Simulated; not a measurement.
# In6N6, PBE: a self-consistent calculation at fixed positions

Program: an electronic-structure code (development build), plane waves with its own PAW datasets. The cell is a slab in vacuum. It was generated, and needn't be a real material.

## Input

Lengths are in Å, energies in eV and positions fractional. Keys for the starting density, mixing and convergence are left out.

```yaml
crystal:
  lattice:
    - [5.670183, 0.0, 0.0]
    - [-0.01227, 3.547982, 0.0]
    - [0.0, 0.0, 24.57403134]
  atoms:
    - { symbol: In, position: [0.992894, 0.508734, 0.34992371] }
    - { symbol: In, position: [0.97742, 0.986752, 0.48225562] }
    - { symbol: In, position: [0.993506, 0.520927, 0.60006731] }
    - { symbol: In, position: [0.487888, 0.014781, 0.39406538] }
    - { symbol: In, position: [0.485539, 0.475265, 0.5164423] }
    - { symbol: In, position: [0.461457, 0.023073, 0.64610639] }
    - { symbol: "N", position: [0.369716, 0.525057, 0.35997023] }
    - { symbol: "N", position: [0.38208, 0.950005, 0.47066029] }
    - { symbol: "N", position: [0.366466, 0.532108, 0.59904221] }
    - { symbol: "N", position: [0.858657, 0.995379, 0.40068401] }
    - { symbol: "N", position: [0.841034, 0.529942, 0.52013046] }
    - { symbol: "N", position: [0.815595, 0.030971, 0.6500763] }
kpoints:
  mp_grid: { grid: [3, 5, 1], shift: [0.5, 0.0, 0.0] }
magnetization:
  spin_polarized: false
scf:
  occupations: { method: fermi_dirac }
hamiltonian:
  pseudopotentials: { kind: paw }
  xc: pbe
basis:
  ecutwfc: 420
efield:
  axis: 3
  dipole_correction: true
```

## Result

- Free energy: -35883.9780 eV per cell, -2990.3315 eV per atom (its zero depends on the PAW datasets)
- Energy extrapolated to zero smearing: -35883.9446 eV per cell
- Valence electrons: 108
- k-points at the start of the run: 8
- Spin: not polarised

Electrons near each atom are the smooth valence density's integral over a sphere (radii in Å: In 1.40, N 1.02). The spheres may overlap, only waves up to 11 Å⁻¹ are summed, and the values aren't ionic charges.

| Atom | Electrons |
|---|---|
| In 1 | 11.42 |
| In 2 | 11.73 |
| In 3 | 11.58 |
| In 4 | 12.02 |
| In 5 | 11.82 |
| In 6 | 11.64 |
| N 7 | 4.77 |
| N 8 | 4.86 |
| N 9 | 4.83 |
| N 10 | 4.78 |
| N 11 | 4.94 |
| N 12 | 4.62 |

Long-wave Fourier components of the smooth valence density, as its integral over the cell times exp(-iG·r), in electrons:

| h k l | d, Å | Re | Im |
|---|---|---|---|
| 0 0 1 | 24.574 | -85.4 | -0.77 |
| 0 0 2 | 12.287 | 34.0 | 1.02 |
| 0 0 3 | 8.191 | 11.5 | -0.62 |
| 0 0 4 | 6.144 | -25.2 | -0.07 |
| 1 0 0 | 5.670 | -2.12 | -0.08 |
| 1 0 1 | 5.525 | 0.49 | -4.85 |
| 1 0 -1 | 5.525 | 3.08 | 4.38 |
| 1 0 2 | 5.148 | -0.02 | 3.98 |
| 1 0 -2 | 5.148 | -1.45 | -1.78 |
| 0 0 5 | 4.915 | 7.93 | 0.53 |
| 1 0 3 | 4.662 | 0.62 | 2.27 |
| 1 0 -3 | 4.662 | -2.22 | -6.68 |
| 1 0 4 | 4.167 | -0.78 | -6.88 |
| 1 0 -4 | 4.167 | 4.67 | 12.8 |

This state isn't known to be the ground state.
